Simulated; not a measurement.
# Te4Sc4, PBEsol: a self-consistent calculation at fixed positions

Program: an electronic-structure code (development build), plane waves with its own PAW datasets. The cell is strained, with displaced atoms. It was generated, and needn't be a real material.

## Input

Lengths are in Å, energies in eV and positions fractional. Keys for the starting density, mixing and convergence are left out.

```yaml
crystal:
  lattice:
    - [4.05265, 0.019154, 0.06681]
    - [-2.009737, 3.629337, -0.008499]
    - [0.221813, 0.09548, 13.530828]
  atoms:
    - { symbol: Te, position: [0.314519, 0.635674, 0.253516] }
    - { symbol: Te, position: [0.673485, 0.361655, 0.746272] }
    - { symbol: Te, position: [0.01682, 0.003682, 0.002534] }
    - { symbol: Te, position: [0.005658, 0.996245, 0.493478] }
    - { symbol: Sc, position: [0.308296, 0.650196, 0.629893] }
    - { symbol: Sc, position: [0.670249, 0.321223, 0.113818] }
    - { symbol: Sc, position: [0.379764, 0.689965, 0.881847] }
    - { symbol: Sc, position: [0.686929, 0.334332, 0.377039] }
kpoints:
  mp_grid: { grid: [5, 5, 2], shift: [0.5, 0.5, 0.5] }
magnetization:
  spin_polarized: false
scf:
  occupations: { method: fermi_dirac }
  lower_state_search: "off"
hamiltonian:
  pseudopotentials: { kind: paw }
  xc: pbesol
basis:
  ecutwfc: 420
```

## Result

- Free energy: -36060.8557 eV per cell, -4507.6070 eV per atom (its zero depends on the PAW datasets)
- Energy extrapolated to zero smearing: -36060.7755 eV per cell
- Valence electrons: 108
- k-points at the start of the run: 25
- Spin: not polarised

Electrons near each atom are the smooth valence density's integral over a sphere (radii in Å: Te 1.40, Sc 1.40). The spheres may overlap, only waves up to 11 Å⁻¹ are summed, and the values aren't ionic charges.

| Atom | Electrons |
|---|---|
| Te 1 | 14.26 |
| Te 2 | 14.30 |
| Te 3 | 14.36 |
| Te 4 | 14.30 |
| Sc 5 | 9.58 |
| Sc 6 | 9.59 |
| Sc 7 | 9.57 |
| Sc 8 | 9.62 |

Long-wave Fourier components of the smooth valence density, as its integral over the cell times exp(-iG·r), in electrons:

| h k l | d, Å | Re | Im |
|---|---|---|---|
| 0 0 1 | 13.524 | 0.27 | -0.34 |
| 0 0 2 | 6.762 | 1.76 | 0.75 |
| 0 0 3 | 4.508 | 4.23 | -3.30 |
| 0 1 0 | 3.639 | -6.26 | -0.31 |
| 1 0 0 | 3.553 | -1.79 | -0.56 |
| 1 -1 0 | 3.526 | -2.35 | -0.67 |
| 0 1 1 | 3.526 | 0.47 | -0.76 |
| 0 1 -1 | 3.502 | 2.55 | 0.77 |
| 1 0 1 | 3.467 | -4.96 | -2.31 |
| 1 -1 1 | 3.430 | 3.60 | 1.33 |
| 1 0 -1 | 3.407 | -0.14 | 2.71 |
| 1 -1 -1 | 3.394 | -1.94 | -0.78 |
| 0 0 4 | 3.381 | 14.1 | 1.58 |
| 0 1 2 | 3.223 | 30.8 | 0.76 |

This state isn't known to be the ground state.
